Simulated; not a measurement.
# Ta2S6Ag2, LDA: a self-consistent calculation at fixed positions

Program: an electronic-structure code (development build), plane waves with its own PAW datasets. The cell is a slab in vacuum. It was generated, and needn't be a real material.

## Input

Lengths are in Å, energies in eV and positions fractional. Keys for the starting density, mixing and convergence are left out.

```yaml
crystal:
  lattice:
    - [3.376679, 0.0, 0.0]
    - [-1.697673, -17.342683, 0.0]
    - [0.0, 0.0, 15.327499]
  atoms:
    - { symbol: Ta, position: [0.304397, 0.575057, 0.007955] }
    - { symbol: Ta, position: [0.827519, 0.753467, 0.155126] }
    - { symbol: S, position: [0.062488, 0.036734, 0.134968] }
    - { symbol: S, position: [0.158174, 0.301345, 0.0317] }
    - { symbol: Ag, position: [0.205288, 0.373058, 0.189401] }
    - { symbol: Ag, position: [0.105143, 0.162038, 0.086925] }
    - { symbol: S, position: [0.699651, 0.463319, 0.057866] }
    - { symbol: S, position: [0.374532, 0.724581, 0.038118] }
    - { symbol: S, position: [0.489654, 0.867767, 0.113286] }
    - { symbol: S, position: [0.800128, 0.606584, 0.138149] }
kpoints:
  mp_grid: { grid: [5, 1, 1], shift: [0.5, 0.5, 0.0] }
magnetization:
  spin_polarized: false
scf:
  occupations: { method: fermi_dirac, width: 0.0183 }
hamiltonian:
  pseudopotentials: { kind: paw }
  xc: lda
basis:
  ecutwfc: 420
```

## Result

- Free energy: -39490.2216 eV per cell, -3949.0222 eV per atom (its zero depends on the PAW datasets)
- Energy extrapolated to zero smearing: -39490.2116 eV per cell
- Valence electrons: 100
- k-points at the start of the run: 3
- Spin: not polarised

Electrons near each atom are the smooth valence density's integral over a sphere (radii in Å: Ta 1.40, S 1.32, Ag 1.40). The spheres may overlap, only waves up to 11 Å⁻¹ are summed, and the values aren't ionic charges.

| Atom | Electrons |
|---|---|
| Ta 1 | 10.87 |
| Ta 2 | 11.04 |
| S 3 | 4.94 |
| S 4 | 4.89 |
| Ag 5 | 17.78 |
| Ag 6 | 18.00 |
| S 7 | 5.10 |
| S 8 | 5.34 |
| S 9 | 5.07 |
| S 10 | 5.24 |

Long-wave Fourier components of the smooth valence density, as its integral over the cell times exp(-iG·r), in electrons:

| h k l | d, Å | Re | Im |
|---|---|---|---|
| 0 1 0 | 17.343 | -17.5 | -5.53 |
| 0 0 1 | 15.328 | 71.4 | -55.2 |
| 0 1 1 | 11.485 | -17.0 | 4.17 |
| 0 1 -1 | 11.485 | -5.71 | -8.83 |
| 0 2 0 | 8.671 | -12.2 | -5.38 |
| 0 0 2 | 7.664 | 15.4 | -63.6 |
| 0 2 1 | 7.547 | -0.97 | -3.36 |
| 0 2 -1 | 7.547 | -14.5 | -22.5 |
| 0 1 2 | 7.010 | -7.87 | 3.63 |
| 0 1 -2 | 7.010 | 2.91 | 1.32 |
| 0 3 0 | 5.781 | -2.34 | -13.3 |
| 0 2 2 | 5.742 | -0.94 | -11.0 |
| 0 2 -2 | 5.742 | 3.91 | -34.6 |
| 0 3 1 | 5.409 | -25.6 | -6.28 |

This state isn't known to be the ground state.
